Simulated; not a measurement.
# Li2La2Ti2F8, r2SCAN: a self-consistent calculation at fixed positions

Program: an electronic-structure code (development build), plane waves with its own PAW datasets. The cell is disordered. It was generated, and needn't be a real material.

## Input

Lengths are in Å, energies in eV and positions fractional. Keys for the starting density, mixing and convergence are left out.

```yaml
crystal:
  lattice:
    - [5.107474, 0.16848, 0.595896]
    - [1.188427, 6.572023, -0.216693]
    - [0.110218, 0.452589, 6.126673]
  atoms:
    - { symbol: Li, position: [0.646997, 0.514989, 0.540589] }
    - { symbol: Li, position: [0.557868, 0.335385, 0.912343] }
    - { symbol: La, position: [0.131508, 0.714771, 0.349278] }
    - { symbol: La, position: [0.794157, 0.875028, 0.879832] }
    - { symbol: Ti, position: [0.628224, 0.107993, 0.390942] }
    - { symbol: Ti, position: [0.112036, 0.258277, 0.184141] }
    - { symbol: F, position: [0.897889, 0.23806, 0.62239] }
    - { symbol: F, position: [0.140269, 0.032461, 0.584665] }
    - { symbol: F, position: [0.270918, 0.971499, 0.957061] }
    - { symbol: F, position: [0.169483, 0.523417, 0.755126] }
    - { symbol: F, position: [0.650571, 0.685047, 0.243541] }
    - { symbol: F, position: [0.556984, 0.433019, 0.234435] }
    - { symbol: F, position: [0.786873, 0.511004, 0.054443] }
    - { symbol: F, position: [0.11506, 0.166316, 0.816776] }
kpoints:
  mp_grid: { grid: [4, 3, 3], shift: [0.0, 0.5, 0.5] }
magnetization:
  spin_polarized: false
scf:
  occupations: { method: fermi_dirac, width: 0.0727 }
  lower_state_search: "off"
hamiltonian:
  pseudopotentials: { kind: paw }
  xc: r2scan
basis:
  ecutwfc: 500
```

## Result

- Free energy: -24417.5795 eV per cell, -1744.1128 eV per atom (its zero depends on the PAW datasets)
- Energy extrapolated to zero smearing: -24417.4802 eV per cell
- Valence electrons: 108
- k-points at the start of the run: 19
- Spin: not polarised

Electrons near each atom are the smooth valence density's integral over a sphere (radii in Å: Li 1.40, La 1.40, Ti 1.40, F 0.96). The spheres may overlap, only waves up to 11 Å⁻¹ are summed, and the values aren't ionic charges.

| Atom | Electrons |
|---|---|
| Li 1 | 2.80 |
| Li 2 | 2.69 |
| La 3 | 8.17 |
| La 4 | 8.11 |
| Ti 5 | 10.55 |
| Ti 6 | 10.53 |
| F 7 | 6.76 |
| F 8 | 6.79 |
| F 9 | 6.75 |
| F 10 | 6.66 |
| F 11 | 6.81 |
| F 12 | 6.81 |
| F 13 | 6.85 |
| F 14 | 6.83 |

Long-wave Fourier components of the smooth valence density, as its integral over the cell times exp(-iG·r), in electrons:

| h k l | d, Å | Re | Im |
|---|---|---|---|
| 0 1 0 | 6.539 | 3.06 | -12.5 |
| 0 0 1 | 6.087 | 3.05 | -8.17 |
| 1 0 0 | 4.993 | 12.2 | 1.43 |
| 0 1 1 | 4.491 | -2.67 | 14.2 |
| 1 1 0 | 4.421 | 1.31 | -14.7 |
| 0 1 -1 | 4.420 | -8.47 | -7.58 |
| 1 0 1 | 4.132 | 10.9 | 14.0 |
| 1 1 1 | 3.812 | -11.5 | -10.2 |
| 1 0 -1 | 3.636 | -10.1 | -17.3 |
| 1 -1 0 | 3.632 | 9.22 | -2.21 |
| 1 1 -1 | 3.381 | -11.6 | -11.9 |
| 0 2 0 | 3.270 | 4.00 | -10.9 |
| 1 -1 1 | 3.243 | 3.62 | -7.50 |
| 0 0 2 | 3.043 | -10.5 | 2.31 |

This state isn't known to be the ground state.
